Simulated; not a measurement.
# S4GeHgCu2, r2SCAN +U: a self-consistent calculation at fixed positions

Program: an electronic-structure code (development build), plane waves with its own PAW datasets. The cell is strained, with displaced atoms. It was generated, and needn't be a real material.

## Input

Lengths are in Å, energies in eV and positions fractional. Keys for the starting density, mixing and convergence are left out.

```yaml
crystal:
  lattice:
    - [-0.135646, 5.496502, 0.004611]
    - [5.627364, -0.135646, 0.025805]
    - [2.72107, 2.675999, -5.20234]
  atoms:
    - { symbol: S, position: [0.41482, 0.387723, 0.763682] }
    - { symbol: S, position: [0.609848, 0.151445, 0.243813] }
    - { symbol: S, position: [0.848666, 0.879916, 0.73757] }
    - { symbol: S, position: [0.143952, 0.599641, 0.292738] }
    - { symbol: Ge, position: [0.499399, 0.449832, 0.041418] }
    - { symbol: Hg, position: [0.015078, 0.97992, 0.024402] }
    - { symbol: Cu, position: [0.761832, 0.277443, 0.490879] }
    - { symbol: Cu, position: [0.263751, 0.789081, 0.46722] }
kpoints:
  mp_grid: { grid: [4, 4, 4], shift: [0.5, 0.0, 0.5] }
magnetization:
  spin_polarized: true
scf:
  occupations: { method: gaussian, width: 0.0118 }
hamiltonian:
  pseudopotentials: { kind: paw }
  xc: r2scan
  hubbard:
    projectors: all-electron-ortho-atomic
    sites: [{ species: Cu, l: d, u_eff: 2.58 }]
basis:
  ecutwfc: 500
```

## Result

- Free energy: -35017.6118 eV per cell, -4377.2015 eV per atom (its zero depends on the PAW datasets)
- Energy extrapolated to zero smearing: -35017.6118 eV per cell
- Valence electrons: 96
- k-points at the start of the run: 32
- Spin: collinear, with every site's spin moment under 0.01 μB

Electrons near each atom are the smooth valence density's integral over a sphere (radii in Å: S 1.32, Ge 1.40, Hg 1.40, Cu 1.40). The spheres may overlap, only waves up to 11 Å⁻¹ are summed, and the values aren't ionic charges.

| Atom | Electrons |
|---|---|
| S 1 | 5.46 |
| S 2 | 5.78 |
| S 3 | 5.32 |
| S 4 | 5.58 |
| Ge 5 | 13.47 |
| Hg 6 | 18.61 |
| Cu 7 | 18.74 |
| Cu 8 | 18.80 |

Long-wave Fourier components of the smooth valence density, as the integral over the cell of the density times exp(-iG·r), in electrons:

| h k l | d, Å | Re | Im |
|---|---|---|---|
| 0 0 1 | 5.217 | -6.85 | -9.90 |
| 0 1 0 | 4.969 | 5.23 | -2.66 |
| 0 1 1 | 4.930 | 5.27 | -1.73 |
| 1 0 0 | 4.864 | 2.52 | -0.89 |
| 1 0 1 | 4.856 | -1.05 | -1.07 |
| 1 -1 0 | 4.028 | -6.92 | -10.7 |
| 1 1 1 | 3.836 | -6.02 | 3.64 |
| 1 -1 1 | 3.196 | 49.9 | 8.42 |
| 1 -1 -1 | 3.180 | 53.6 | -12.9 |
| 1 1 0 | 3.102 | 51.1 | 5.87 |
| 1 1 2 | 3.079 | 49.3 | -16.3 |
| 0 1 -1 | 2.970 | 2.01 | -1.88 |
| 0 1 2 | 2.946 | -0.35 | -1.56 |
| 1 0 -1 | 2.941 | 5.68 | -1.69 |

This state isn't known to be the ground state.
